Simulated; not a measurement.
# Co7B2CdCe2, PBE: a self-consistent calculation at fixed positions

Program: an electronic-structure code (development build), plane waves with its own PAW datasets. The cell is a crystal's, with a point defect. It was generated, and needn't be a real material.

## Input

Lengths are in Å, energies in eV and positions fractional. Keys for the starting density, mixing and convergence are left out.

```yaml
crystal:
  lattice:
    - [5.113467, -0.054053, 0.001911]
    - [-2.603545, 4.477312, 0.017442]
    - [0.002647, 0.029423, 7.110595]
  atoms:
    - { symbol: Co, position: [0.306527, 0.698969, 0.017929] }
    - { symbol: Co, position: [0.694378, 0.369572, 0.031844] }
    - { symbol: B, position: [0.295736, 0.625539, 0.514055] }
    - { symbol: B, position: [0.628062, 0.323692, 0.499727] }
    - { symbol: Co, position: [0.460219, 0.978372, 0.25167] }
    - { symbol: Co, position: [0.536465, 0.514619, 0.267167] }
    - { symbol: Co, position: [0.997354, 0.497308, 0.289802] }
    - { symbol: Co, position: [0.985663, 0.462358, 0.693996] }
    - { symbol: Cd, position: [0.514274, 0.531966, 0.695676] }
    - { symbol: Co, position: [0.454759, 0.015043, 0.690206] }
    - { symbol: Ce, position: [0.962905, 0.964354, 0.490057] }
    - { symbol: Ce, position: [0.993383, 0.987117, 0.990982] }
kpoints:
  mp_grid: { grid: [4, 4, 3], shift: [0.0, 0.0, 0.0] }
magnetization:
  spin_polarized: false
scf:
  occupations: { method: fermi_dirac }
  lower_state_search: "off"
hamiltonian:
  pseudopotentials: { kind: paw }
  xc: pbe
basis:
  ecutwfc: 420
```

## Result

- Free energy: -57598.5472 eV per cell, -4799.8789 eV per atom (its zero depends on the PAW datasets)
- Energy extrapolated to zero smearing: -57598.2410 eV per cell
- Valence electrons: 169
- k-points at the start of the run: 26
- Spin: not polarised

Electrons near each atom are the smooth valence density's integral over a sphere (radii in Å: Co 1.39, B 1.15, Cd 1.40, Ce 1.40). The spheres may overlap, only waves up to 11 Å⁻¹ are summed, and the values aren't ionic charges.

| Atom | Electrons |
|---|---|
| Co 1 | 16.93 |
| Co 2 | 16.92 |
| B 3 | 3.27 |
| B 4 | 3.17 |
| Co 5 | 17.07 |
| Co 6 | 17.11 |
| Co 7 | 17.13 |
| Co 8 | 17.19 |
| Cd 9 | 19.65 |
| Co 10 | 17.08 |
| Ce 11 | 9.53 |
| Ce 12 | 9.43 |

Long-wave Fourier components of the smooth valence density, as its integral over the cell times exp(-iG·r), in electrons:

| h k l | d, Å | Re | Im |
|---|---|---|---|
| 0 0 1 | 7.110 | 2.96 | -4.98 |
| 1 -1 0 | 4.474 | -31.5 | -9.49 |
| 0 1 0 | 4.449 | -32.8 | 6.67 |
| 1 0 0 | 4.393 | -27.0 | 0.17 |
| 1 -1 -1 | 3.793 | -5.14 | -8.17 |
| 0 1 1 | 3.786 | 1.74 | 4.93 |
| 1 -1 1 | 3.781 | -12.8 | 2.41 |
| 0 1 -1 | 3.758 | -5.83 | 1.30 |
| 1 0 1 | 3.745 | -1.70 | 0.42 |
| 1 0 -1 | 3.729 | -6.66 | -1.88 |
| 0 0 2 | 3.555 | -29.7 | -25.1 |
| 0 1 2 | 2.789 | 13.2 | 6.79 |
| 1 -1 -2 | 2.788 | 14.0 | -8.37 |
| 1 -1 2 | 2.779 | 8.11 | 10.4 |

This state isn't known to be the ground state.
